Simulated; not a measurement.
# Sc2Ru4, revPBE: a self-consistent calculation at fixed positions

Program: an electronic-structure code (development build), plane waves with its own PAW datasets. The cell is a known structure type with other elements put in, at an estimated volume. It was generated, and needn't be a real material.

## Input

Lengths are in Å, energies in eV and positions fractional. Keys for the starting density, mixing and convergence are left out.

```yaml
crystal:
  lattice:
    - [0.0, 3.591269, 3.591269]
    - [3.591269, 0.0, 3.591269]
    - [3.591269, 3.591269, 0.0]
  atoms:
    - { symbol: Sc, position: [0.0, 0.0, 0.0] }
    - { symbol: Sc, position: [0.25, 0.25, 0.25] }
    - { symbol: Ru, position: [0.625, 0.625, 0.625] }
    - { symbol: Ru, position: [0.125, 0.625, 0.625] }
    - { symbol: Ru, position: [0.625, 0.625, 0.125] }
    - { symbol: Ru, position: [0.625, 0.125, 0.625] }
kpoints:
  mp_grid: { grid: [4, 4, 4], shift: [0.0, 0.0, 0.0] }
magnetization:
  spin_polarized: false
scf:
  occupations: { method: fermi_dirac }
  lower_state_search: "off"
hamiltonian:
  pseudopotentials: { kind: paw }
  xc: revpbe
basis:
  ecutwfc: 420
```

## Result

- Free energy: -27815.0289 eV per cell, -4635.8381 eV per atom (its zero depends on the PAW datasets)
- Energy extrapolated to zero smearing: -27814.9125 eV per cell
- Valence electrons: 86
- k-points at the start of the run: 8
- Spin: not polarised

Electrons near each atom are the smooth valence density's integral over a sphere (radii in Å: Sc 1.40, Ru 1.40). The spheres may overlap, only waves up to 11 Å⁻¹ are summed, and the values aren't ionic charges.

| Atom | Electrons |
|---|---|
| Sc 1 | 9.68 |
| Sc 2 | 9.68 |
| Ru 3 | 15.54 |
| Ru 4 | 15.54 |
| Ru 5 | 15.54 |
| Ru 6 | 15.54 |

Long-wave Fourier components of the smooth valence density, as the integral over the cell of the density times exp(-iG·r), in electrons:

| h k l | d, Å | Re | Im |
|---|---|---|---|
| 1 1 1 | 4.147 | -9.18 | -9.18 |
| 0 1 0 | 4.147 | -9.18 | 9.18 |
| 1 0 0 | 4.147 | -9.18 | 9.18 |
| 0 0 1 | 4.147 | -9.18 | 9.18 |
| 1 1 2 | 2.539 | 10.7 | 0.00 |
| 1 2 1 | 2.539 | 10.7 | 0.00 |
| 1 -1 0 | 2.539 | 10.7 | 0.00 |
| 2 1 1 | 2.539 | 10.7 | 0.00 |
| 0 1 -1 | 2.539 | 10.7 | 0.00 |
| 1 0 -1 | 2.539 | 10.7 | 0.00 |
| 2 2 1 | 2.166 | 13.8 | -13.8 |
| 0 1 2 | 2.166 | 13.8 | 13.8 |
| 0 2 1 | 2.166 | 13.8 | 13.8 |
| 1 0 2 | 2.166 | 13.8 | 13.8 |

This state isn't known to be the ground state.
